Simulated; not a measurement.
# In6Pt4, PBE: a self-consistent calculation at fixed positions

Program: an electronic-structure code (development build), plane waves with its own PAW datasets. The cell is a known structure type with other elements put in, then strained and with its atoms displaced. It was generated, and needn't be a real material.

## Input

Lengths are in Å, energies in eV and positions fractional. Keys for the starting density, mixing and convergence are left out.

```yaml
crystal:
  lattice:
    - [2.173078, 3.893546, 0.071325]
    - [-2.097127, 3.849696, 0.117211]
    - [-0.137213, 0.3255, 13.256269]
  atoms:
    - { symbol: In, position: [0.957453, 0.032641, 0.248967] }
    - { symbol: In, position: [0.01849, 0.971009, 0.743535] }
    - { symbol: Pt, position: [0.293032, 0.30615, 0.14617] }
    - { symbol: Pt, position: [0.707509, 0.661464, 0.647301] }
    - { symbol: Pt, position: [0.332348, 0.318197, 0.35827] }
    - { symbol: Pt, position: [0.70515, 0.668466, 0.85483] }
    - { symbol: In, position: [0.341343, 0.352726, 0.912345] }
    - { symbol: In, position: [0.637868, 0.71326, 0.418087] }
    - { symbol: In, position: [0.355323, 0.318007, 0.572394] }
    - { symbol: In, position: [0.625212, 0.69092, 0.06817] }
kpoints:
  mp_grid: { grid: [5, 5, 2], shift: [0.0, 0.0, 0.5] }
magnetization:
  spin_polarized: false
scf:
  occupations: { method: fermi_dirac }
  lower_state_search: "off"
hamiltonian:
  pseudopotentials: { kind: paw }
  xc: pbe
basis:
  ecutwfc: 420
```

## Result

- Free energy: -83682.2118 eV per cell, -8368.2212 eV per atom (its zero depends on the PAW datasets)
- Energy extrapolated to zero smearing: -83682.1548 eV per cell
- Valence electrons: 150
- k-points at the start of the run: 25
- Spin: not polarised

Electrons near each atom are the smooth valence density's integral over a sphere (radii in Å: In 1.40, Pt 1.40). The spheres may overlap, only waves up to 11 Å⁻¹ are summed, and the values aren't ionic charges.

| Atom | Electrons |
|---|---|
| In 1 | 11.47 |
| In 2 | 11.48 |
| Pt 3 | 17.04 |
| Pt 4 | 17.08 |
| Pt 5 | 17.16 |
| Pt 6 | 17.12 |
| In 7 | 11.59 |
| In 8 | 11.67 |
| In 9 | 11.56 |
| In 10 | 11.54 |

Long-wave Fourier components of the smooth valence density, as its integral over the cell times exp(-iG·r), in electrons:

| h k l | d, Å | Re | Im |
|---|---|---|---|
| 0 0 1 | 13.242 | -0.71 | 0.99 |
| 0 0 2 | 6.621 | -13.3 | 1.56 |
| 0 0 3 | 4.414 | 0.41 | -0.87 |
| 1 1 0 | 3.868 | -35.0 | 1.43 |
| 1 0 0 | 3.771 | -21.8 | 1.12 |
| 1 1 1 | 3.763 | 14.4 | -2.44 |
| 0 1 0 | 3.705 | -19.6 | -0.14 |
| 1 1 -1 | 3.664 | -13.7 | -3.80 |
| 1 0 1 | 3.631 | -20.0 | 2.34 |
| 1 0 -1 | 3.622 | 23.1 | -3.44 |
| 0 1 1 | 3.608 | -26.1 | -3.26 |
| 0 1 -1 | 3.529 | 22.2 | 6.06 |
| 1 1 2 | 3.413 | -20.7 | -0.46 |
| 0 0 4 | 3.311 | -37.1 | 1.11 |

This state isn't known to be the ground state.
